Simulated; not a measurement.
# TiCs2Cl5, r2SCAN +U: a self-consistent calculation at fixed positions

Program: an electronic-structure code (development build), plane waves with its own PAW datasets. The cell is a crystal's, with a point defect. It was generated, and needn't be a real material.

## Input

Lengths are in Å, energies in eV and positions fractional. Keys for the starting density, mixing and convergence are left out.

```yaml
crystal:
  lattice:
    - [0.030384, 5.100533, 5.015489]
    - [5.405842, -0.157739, 5.203612]
    - [5.229833, 5.112646, 0.01827]
  atoms:
    - { symbol: Ti, position: [0.012241, 0.00435, 0.987212] }
    - { symbol: Cs, position: [0.252478, 0.241588, 0.26855] }
    - { symbol: Cs, position: [0.750979, 0.747047, 0.73109] }
    - { symbol: Cl, position: [0.755823, 0.246508, 0.206332] }
    - { symbol: Cl, position: [0.215685, 0.772933, 0.210872] }
    - { symbol: Cl, position: [0.215431, 0.799283, 0.75332] }
    - { symbol: Cl, position: [0.226819, 0.214699, 0.770862] }
    - { symbol: Cl, position: [0.73026, 0.789751, 0.248357] }
kpoints:
  mp_grid: { grid: [3, 3, 3], shift: [0.5, 0.0, 0.5] }
magnetization:
  spin_polarized: false
scf:
  occupations: { method: cold, width: 0.1714 }
  lower_state_search: "off"
hamiltonian:
  pseudopotentials: { kind: paw }
  xc: r2scan
  hubbard: { projectors: atomic, sites: [{ species: Ti, l: d, u_eff: 3.67 }] }
basis:
  ecutwfc: 500
```

## Result

- Free energy: -19305.8070 eV per cell, -2413.2259 eV per atom (its zero depends on the PAW datasets)
- Energy extrapolated to zero smearing: -19305.7894 eV per cell
- Valence electrons: 65
- k-points at the start of the run: 14
- Spin: not polarised

Electrons near each atom are the smooth valence density's integral over a sphere (radii in Å: Ti 1.40, Cs 1.40, Cl 1.28). The spheres may overlap, only waves up to 11 Å⁻¹ are summed, and the values aren't ionic charges.

| Atom | Electrons |
|---|---|
| Ti 1 | 11.08 |
| Cs 2 | 6.68 |
| Cs 3 | 6.68 |
| Cl 4 | 6.25 |
| Cl 5 | 6.30 |
| Cl 6 | 6.28 |
| Cl 7 | 6.34 |
| Cl 8 | 6.23 |

Eigenvalues of the Hubbard occupation matrices (for one spin):

- Ti 1 3d: 0.15 0.18 0.32 0.44 0.62

Long-wave Fourier components of the smooth valence density, as its integral over the cell times exp(-iG·r), in electrons:

| h k l | d, Å | Re | Im |
|---|---|---|---|
| 0 1 0 | 6.199 | 16.1 | 5.60 |
| 1 1 1 | 5.953 | 17.6 | -5.67 |
| 0 0 1 | 5.929 | 12.6 | -5.08 |
| 1 0 0 | 5.904 | 12.8 | -6.45 |
| 0 1 1 | 5.298 | 3.73 | 0.00 |
| 1 0 1 | 5.182 | 15.3 | 0.89 |
| 1 1 0 | 5.096 | 3.65 | -2.80 |
| 1 -1 0 | 3.755 | 13.0 | -3.25 |
| 1 2 1 | 3.746 | 4.36 | 1.12 |
| 0 1 -1 | 3.693 | 12.5 | -1.63 |
| 1 1 2 | 3.656 | 13.2 | -3.47 |
| 1 0 -1 | 3.603 | 3.35 | -2.90 |
| 2 1 1 | 3.576 | 12.5 | -3.29 |
| 0 2 1 | 3.247 | 7.81 | 4.55 |

This state isn't known to be the ground state.
